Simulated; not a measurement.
# Zn2Te2N4H8, PBE: a self-consistent calculation at fixed positions

Program: an electronic-structure code (development build), plane waves with its own PAW datasets. The cell is strained, with displaced atoms. It was generated, and needn't be a real material.

## Input

Lengths are in Å, energies in eV and positions fractional. Keys for the starting density, mixing and convergence are left out.

```yaml
crystal:
  lattice:
    - [4.207063, -0.048098, -0.018726]
    - [-0.078668, 6.934284, 0.018773]
    - [-1.161325, 0.032524, 7.235733]
  atoms:
    - { symbol: Zn, position: [0.774396, 0.950712, 0.545285] }
    - { symbol: Zn, position: [0.240929, 0.454436, 0.4485] }
    - { symbol: Te, position: [0.787423, 0.329013, 0.62926] }
    - { symbol: Te, position: [0.214946, 0.819173, 0.376858] }
    - { symbol: "N", position: [0.839803, 0.83337, 0.813604] }
    - { symbol: "N", position: [0.158162, 0.325278, 0.182253] }
    - { symbol: H, position: [0.818002, 0.69478, 0.811891] }
    - { symbol: H, position: [0.168264, 0.185849, 0.193057] }
    - { symbol: H, position: [0.060909, 0.861747, 0.873176] }
    - { symbol: H, position: [0.943126, 0.363583, 0.120238] }
    - { symbol: "N", position: [0.604225, 0.906673, 0.926648] }
    - { symbol: "N", position: [0.391706, 0.406439, 0.069447] }
    - { symbol: H, position: [0.591201, 0.035693, 0.926967] }
    - { symbol: H, position: [0.410972, 0.550465, 0.075163] }
    - { symbol: H, position: [0.762619, 0.888182, 0.054872] }
    - { symbol: H, position: [0.246277, 0.376602, 0.945282] }
kpoints:
  mp_grid: { grid: [4, 3, 3], shift: [0.0, 0.0, 0.5] }
magnetization:
  spin_polarized: false
scf:
  occupations: { method: fermi_dirac }
  lower_state_search: "off"
hamiltonian:
  pseudopotentials: { kind: paw }
  xc: pbe
basis:
  ecutwfc: 420
```

## Result

- Free energy: -22262.6264 eV per cell, -1391.4142 eV per atom (its zero depends on the PAW datasets)
- Energy extrapolated to zero smearing: -22262.6264 eV per cell
- Valence electrons: 84
- k-points at the start of the run: 19
- Spin: not polarised

Electrons near each atom are the smooth valence density's integral over a sphere (radii in Å: Zn 1.40, Te 1.40, N 1.02, H 0.66). The spheres may overlap, only waves up to 11 Å⁻¹ are summed, and the values aren't ionic charges.

| Atom | Electrons |
|---|---|
| Zn 1 | 11.34 |
| Zn 2 | 11.35 |
| Te 3 | 14.23 |
| Te 4 | 14.26 |
| N 5 | 5.54 |
| N 6 | 5.53 |
| H 7 | 1.07 |
| H 8 | 1.05 |
| H 9 | 1.04 |
| H 10 | 1.03 |
| N 11 | 5.47 |
| N 12 | 5.42 |
| H 13 | 1.23 |
| H 14 | 0.99 |
| H 15 | 0.89 |
| H 16 | 0.96 |

Long-wave Fourier components of the smooth valence density, as its integral over the cell times exp(-iG·r), in electrons:

| h k l | d, Å | Re | Im |
|---|---|---|---|
| 0 0 1 | 7.230 | -24.2 | 0.14 |
| 0 1 0 | 6.933 | -0.57 | 0.57 |
| 0 1 1 | 5.017 | 4.35 | 4.05 |
| 0 1 -1 | 4.991 | -3.67 | -5.93 |
| 1 0 0 | 4.150 | 6.14 | -0.16 |
| 1 0 -1 | 3.882 | 20.9 | -0.08 |
| 0 0 2 | 3.615 | 15.3 | 0.60 |
| 1 -1 0 | 3.595 | -3.41 | 15.8 |
| 1 1 0 | 3.527 | 4.64 | 15.7 |
| 0 2 0 | 3.466 | 1.17 | 41.5 |
| 1 -1 -1 | 3.421 | 11.3 | -2.28 |
| 1 0 1 | 3.370 | -36.5 | 0.41 |
| 1 1 -1 | 3.355 | -13.9 | -3.20 |
| 0 1 2 | 3.212 | -23.0 | 8.14 |

This state isn't known to be the ground state.
